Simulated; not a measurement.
# Nd2Ga2, PBE +U: a self-consistent calculation at fixed positions

Program: an electronic-structure code (development build), plane waves with its own PAW datasets. The cell matches entry 2300738 of the Crystallography Open Database, at 0.985 times its volume per atom.

## Input

Lengths are in Å, energies in eV and positions fractional. Keys for the starting density, mixing and convergence are left out.

```yaml
crystal:
  lattice:
    - [2.0694835, 5.98826941, 0.0]
    - [2.0694835, -5.98826941, 0.0]
    - [0.0, 0.0, -4.16135325]
  atoms:
    - { symbol: Nd, position: [0.34524, 0.65476, 0.75], spin: 3.0 }
    - { symbol: Nd, position: [0.65476, 0.34524, 0.25], spin: 3.0 }
    - { symbol: Ga, position: [0.05698, 0.94302, 0.75], spin: 0.0 }
    - { symbol: Ga, position: [0.94302, 0.05698, 0.25], spin: 0.0 }
kpoints:
  mp_grid: { grid: [5, 5, 4], shift: [0.5, 0.5, 0.0] }
magnetization:
  spin_polarized: true
scf:
  occupations: { method: gaussian, width: 0.013 }
hamiltonian:
  pseudopotentials: { kind: paw }
  xc: pbe
  hubbard:
    projectors: all-electron-ortho-atomic
    sites: [{ species: Nd, l: f, u_eff: 3.34 }]
basis:
  ecutwfc: 420
```

## Result

- Free energy: -22228.9048 eV per cell, -5557.2262 eV per atom (its zero depends on the PAW datasets)
- Energy extrapolated to zero smearing: -22228.9047 eV per cell
- Valence electrons: 54
- k-points at the start of the run: 51 (the crystal's symmetry wasn't imposed)
- Spin: collinear
- Total spin moment of the cell: about 7.6 μB

Electrons near each atom are the smooth valence density's integral over a sphere (radii in Å: Nd 1.40, Ga 1.40). The spheres may overlap, only waves up to 11 Å⁻¹ are summed, and the values aren't ionic charges. The spin moments are the program's own, from other spheres that don't overlap.

| Atom | Electrons | Spin moment, μB |
|---|---|---|
| Nd 1 | 11.52 | 3.31 |
| Nd 2 | 11.52 | 3.31 |
| Ga 3 | 12.17 | -0.01 |
| Ga 4 | 12.17 | -0.01 |

Long-wave Fourier components of the smooth valence density, as its integral over the cell times exp(-iG·r), in electrons:

| h k l | d, Å | Re | Im |
|---|---|---|---|
| 1 -1 0 | 5.988 | 9.53 | 0.00 |
| 0 1 0 | 3.912 | 9.68 | 0.00 |
| 1 0 0 | 3.912 | 9.68 | 0.00 |
| 1 -1 1 | 3.417 | -1.15 | 0.00 |
| 1 -1 -1 | 3.417 | 1.15 | 0.00 |
| 2 -2 0 | 2.994 | -7.08 | 0.00 |
| 1 -2 0 | 2.873 | 20.3 | 0.00 |
| 2 -1 0 | 2.873 | 20.3 | 0.00 |
| 0 1 1 | 2.850 | -16.2 | 0.00 |
| 0 1 -1 | 2.850 | 16.2 | 0.00 |
| 1 0 1 | 2.850 | 16.2 | 0.00 |
| 1 0 -1 | 2.850 | -16.2 | 0.00 |
| 2 -2 1 | 2.430 | 22.2 | 0.00 |
| 2 -2 -1 | 2.430 | -22.2 | 0.00 |

This state isn't known to be the ground state. An open f shell has many self-consistent states, and a run often ends in a higher one.
